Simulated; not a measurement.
# K4Ag2As2, r2SCAN: a self-consistent calculation at fixed positions

Program: an electronic-structure code (development build), plane waves with its own PAW datasets. The cell matches entry 7209309 of the Crystallography Open Database, at 1.041 times its volume per atom.

## Input

Lengths are in Å, energies in eV and positions fractional. Keys for the starting density, mixing and convergence are left out.

```yaml
crystal:
  lattice:
    - [5.077271, 4.013172, 0.0]
    - [5.077271, -4.013172, 0.0]
    - [0.0, 0.0, -6.100832]
  atoms:
    - { symbol: K, position: [0.6873, 0.9699, 0.753] }
    - { symbol: K, position: [0.3127, 0.0301, 0.253] }
    - { symbol: K, position: [0.9699, 0.6873, 0.247] }
    - { symbol: K, position: [0.0301, 0.3127, 0.747] }
    - { symbol: Ag, position: [0.4982, 0.4982, 0.0] }
    - { symbol: Ag, position: [0.5018, 0.5018, 0.5] }
    - { symbol: As, position: [0.2419, 0.7581, 0.75] }
    - { symbol: As, position: [0.7581, 0.2419, 0.25] }
kpoints:
  mp_grid: { grid: [3, 3, 3], shift: [0.0, 0.0, 0.0] }
magnetization:
  spin_polarized: false
scf:
  occupations: { method: fermi_dirac }
  lower_state_search: "off"
hamiltonian:
  pseudopotentials: { kind: paw }
  xc: r2scan
basis:
  ecutwfc: 500
```

## Result

- Free energy: -31110.9152 eV per cell, -3888.8644 eV per atom (its zero depends on the PAW datasets)
- Energy extrapolated to zero smearing: -31110.9150 eV per cell
- Valence electrons: 104
- k-points at the start of the run: 8
- Spin: not polarised

Electrons near each atom are the smooth valence density's integral over a sphere (radii in Å: K 1.40, Ag 1.40, As 1.40). The spheres may overlap, only waves up to 11 Å⁻¹ are summed, and the values aren't ionic charges.

| Atom | Electrons |
|---|---|
| K 1 | 7.83 |
| K 2 | 7.83 |
| K 3 | 7.83 |
| K 4 | 7.83 |
| Ag 5 | 18.08 |
| Ag 6 | 18.08 |
| As 7 | 14.05 |
| As 8 | 14.05 |

Long-wave Fourier components of the smooth valence density, as the integral over the cell of the density times exp(-iG·r), in electrons:

| h k l | d, Å | Re | Im |
|---|---|---|---|
| 0 1 0 | 6.297 | -23.9 | 0.00 |
| 1 0 0 | 6.297 | -23.9 | 0.00 |
| 1 1 0 | 5.077 | 43.4 | 0.00 |
| 0 1 1 | 4.382 | -15.2 | -0.08 |
| 0 1 -1 | 4.382 | 15.2 | -0.08 |
| 1 0 1 | 4.382 | 15.2 | -0.08 |
| 1 0 -1 | 4.382 | -15.2 | -0.08 |
| 1 -1 0 | 4.013 | 0.90 | 0.00 |
| 1 1 1 | 3.903 | 0.00 | 1.05 |
| 1 1 -1 | 3.903 | 0.00 | 1.05 |
| 1 -1 1 | 3.353 | -19.3 | 0.00 |
| 1 -1 -1 | 3.353 | 19.3 | 0.00 |
| 0 2 0 | 3.148 | 7.88 | 0.00 |
| 2 0 0 | 3.148 | 7.88 | 0.00 |

This state isn't known to be the ground state.
